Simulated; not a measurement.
# Cl2F4Sr2Bi2, a composed functional: a self-consistent calculation at fixed positions

Program: an electronic-structure code (development build), plane waves with its own PAW datasets. The cell is a known structure type with other elements put in, at an estimated volume. It was generated, and needn't be a real material.

## Input

Lengths are in Å, energies in eV and positions fractional. Keys for the starting density, mixing and convergence are left out.

```yaml
crystal:
  lattice:
    - [5.66857, 0.0, 0.0]
    - [2.834285, -6.532423, 0.0]
    - [0.0, 0.0, -5.537288]
  atoms:
    - { symbol: Cl, position: [0.7445, 0.511, 0.75] }
    - { symbol: Cl, position: [0.2555, 0.489, 0.25] }
    - { symbol: F, position: [0.247, 0.0, 0.0] }
    - { symbol: F, position: [0.753, 0.0, 0.5] }
    - { symbol: F, position: [0.753, 0.0, 0.0] }
    - { symbol: F, position: [0.247, 0.0, 0.5] }
    - { symbol: Sr, position: [0.405, 0.19, 0.75] }
    - { symbol: Sr, position: [0.595, 0.81, 0.25] }
    - { symbol: Bi, position: [0.0739, 0.8522, 0.75] }
    - { symbol: Bi, position: [0.9261, 0.1478, 0.25] }
kpoints:
  mp_grid: { grid: [2, 2, 2], shift: [0, 0, 0] }
magnetization:
  spin_polarized: false
scf:
  occupations: { method: fermi_dirac }
hamiltonian:
  pseudopotentials: { kind: paw }
  xc:
    exchange: pbe
    correlation: pbe
    exx: { coeff: 0.422, omega: 0.234 }
basis:
  ecutwfc: 420
```

## Result

The hybrid ran on the mesh above. Its free energy and density were then corrected to a 4×3×3 mesh, by adding the change that a PBE run showed between the two meshes.

- Free energy: -37299.8603 eV per cell, -3729.9860 eV per atom (its zero depends on the PAW datasets)
- Valence electrons: 92
- k-points at the start of the run: 6
- Spin: not polarised

Electrons near each atom are the smooth valence density's integral over a sphere (radii in Å: Cl 1.28, F 0.96, Sr 1.40, Bi 1.40). The spheres may overlap, only waves up to 11 Å⁻¹ are summed, and the values aren't ionic charges.

| Atom | Electrons |
|---|---|
| Cl 1 | 6.19 |
| Cl 2 | 6.19 |
| F 3 | 6.88 |
| F 4 | 6.88 |
| F 5 | 6.88 |
| F 6 | 6.88 |
| Sr 7 | 8.07 |
| Sr 8 | 8.07 |
| Bi 9 | 12.87 |
| Bi 10 | 12.87 |

Long-wave Fourier components of the smooth valence density, as its integral over the cell times exp(-iG·r), in electrons:

| h k l | d, Å | Re | Im |
|---|---|---|---|
| 0 1 0 | 6.532 | 35.3 | 0.00 |
| 1 0 0 | 5.200 | 9.18 | 0.00 |
| 1 1 0 | 5.200 | 9.18 | 0.00 |
| 0 1 1 | 4.224 | -5.55 | 0.00 |
| 0 1 -1 | 4.224 | 5.55 | 0.00 |
| 1 0 1 | 3.791 | 5.98 | 0.00 |
| 1 0 -1 | 3.791 | -5.98 | 0.00 |
| 1 1 1 | 3.791 | -5.98 | 0.00 |
| 1 1 -1 | 3.791 | 5.98 | 0.00 |
| 1 2 0 | 3.454 | 6.68 | 0.00 |
| 1 -1 0 | 3.454 | 6.68 | 0.00 |
| 0 2 0 | 3.266 | 18.9 | 0.00 |
| 1 2 1 | 2.930 | -30.5 | 0.00 |
| 1 2 -1 | 2.930 | 30.5 | 0.00 |

This state isn't known to be the ground state.
